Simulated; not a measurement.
# Eu2Se8K2P2, RPBE: a self-consistent calculation at fixed positions

Program: an electronic-structure code (development build), plane waves with its own PAW datasets. The cell matches entry 4320829 of the Crystallography Open Database, at 1.017 times its volume per atom.

## Input

Lengths are in Å, energies in eV and positions fractional. Keys for the starting density, mixing and convergence are left out.

```yaml
crystal:
  lattice:
    - [6.88600131, 0.0, 0.0]
    - [0.0, 6.99180209, 0.0]
    - [-2.76177239, 0.0, 8.66579767]
  atoms:
    - { symbol: Eu, position: [0.7287, 0.25, 0.54747] }
    - { symbol: Eu, position: [0.2713, 0.75, 0.45253] }
    - { symbol: Se, position: [0.0993, 0.25, 0.845] }
    - { symbol: Se, position: [0.9007, 0.75, 0.155] }
    - { symbol: Se, position: [0.1298, 0.25, 0.4471] }
    - { symbol: Se, position: [0.8702, 0.75, 0.5529] }
    - { symbol: Se, position: [0.4951, 0.0018, 0.2558] }
    - { symbol: Se, position: [0.5049, 0.5018, 0.7442] }
    - { symbol: Se, position: [0.5049, 0.9982, 0.7442] }
    - { symbol: Se, position: [0.4951, 0.4982, 0.2558] }
    - { symbol: K, position: [0.7735, 0.25, 0.0695] }
    - { symbol: K, position: [0.2265, 0.75, 0.9305] }
    - { symbol: P, position: [0.3015, 0.25, 0.6963] }
    - { symbol: P, position: [0.6985, 0.75, 0.3037] }
kpoints:
  mp_grid: { grid: [3, 3, 2], shift: [0.0, 0.5, 0.0] }
magnetization:
  spin_polarized: false
scf:
  occupations: { method: fermi_dirac }
  lower_state_search: "off"
hamiltonian:
  pseudopotentials: { kind: paw }
  xc: rpbe
basis:
  ecutwfc: 420
```

## Result

- Free energy: -65957.4201 eV per cell, -4711.2443 eV per atom (its zero depends on the PAW datasets)
- Energy extrapolated to zero smearing: -65956.5533 eV per cell
- Valence electrons: 190
- k-points at the start of the run: 8
- Spin: not polarised

Electrons near each atom are the smooth valence density's integral over a sphere (radii in Å: Eu 1.40, Se 1.40, K 1.40, P 1.39). The spheres may overlap, only waves up to 11 Å⁻¹ are summed, and the values aren't ionic charges.

| Atom | Electrons |
|---|---|
| Eu 1 | 14.68 |
| Eu 2 | 14.68 |
| Se 3 | 15.13 |
| Se 4 | 15.13 |
| Se 5 | 15.11 |
| Se 6 | 15.11 |
| Se 7 | 15.15 |
| Se 8 | 15.15 |
| Se 9 | 15.15 |
| Se 10 | 15.15 |
| K 11 | 7.82 |
| K 12 | 7.82 |
| P 13 | 5.10 |
| P 14 | 5.10 |

Long-wave Fourier components of the smooth valence density, as its integral over the cell times exp(-iG·r), in electrons:

| h k l | d, Å | Re | Im |
|---|---|---|---|
| 0 0 1 | 8.666 | -31.7 | 0.00 |
| 1 0 0 | 6.561 | -18.9 | 0.00 |
| 1 0 -1 | 6.218 | -7.16 | 0.00 |
| 0 1 1 | 5.441 | 22.2 | 0.00 |
| 0 1 -1 | 5.441 | -22.2 | 0.00 |
| 1 1 0 | 4.784 | -2.39 | 0.00 |
| 1 -1 0 | 4.784 | 2.39 | 0.00 |
| 1 1 -1 | 4.646 | -9.75 | 0.00 |
| 1 -1 -1 | 4.646 | 9.75 | 0.00 |
| 1 0 1 | 4.601 | 11.1 | 0.00 |
| 0 0 2 | 4.333 | -17.0 | 0.00 |
| 1 0 -2 | 4.259 | 12.0 | 0.00 |
| 1 1 1 | 3.844 | 8.10 | 0.00 |
| 1 -1 1 | 3.844 | -8.10 | 0.00 |

This state isn't known to be the ground state.
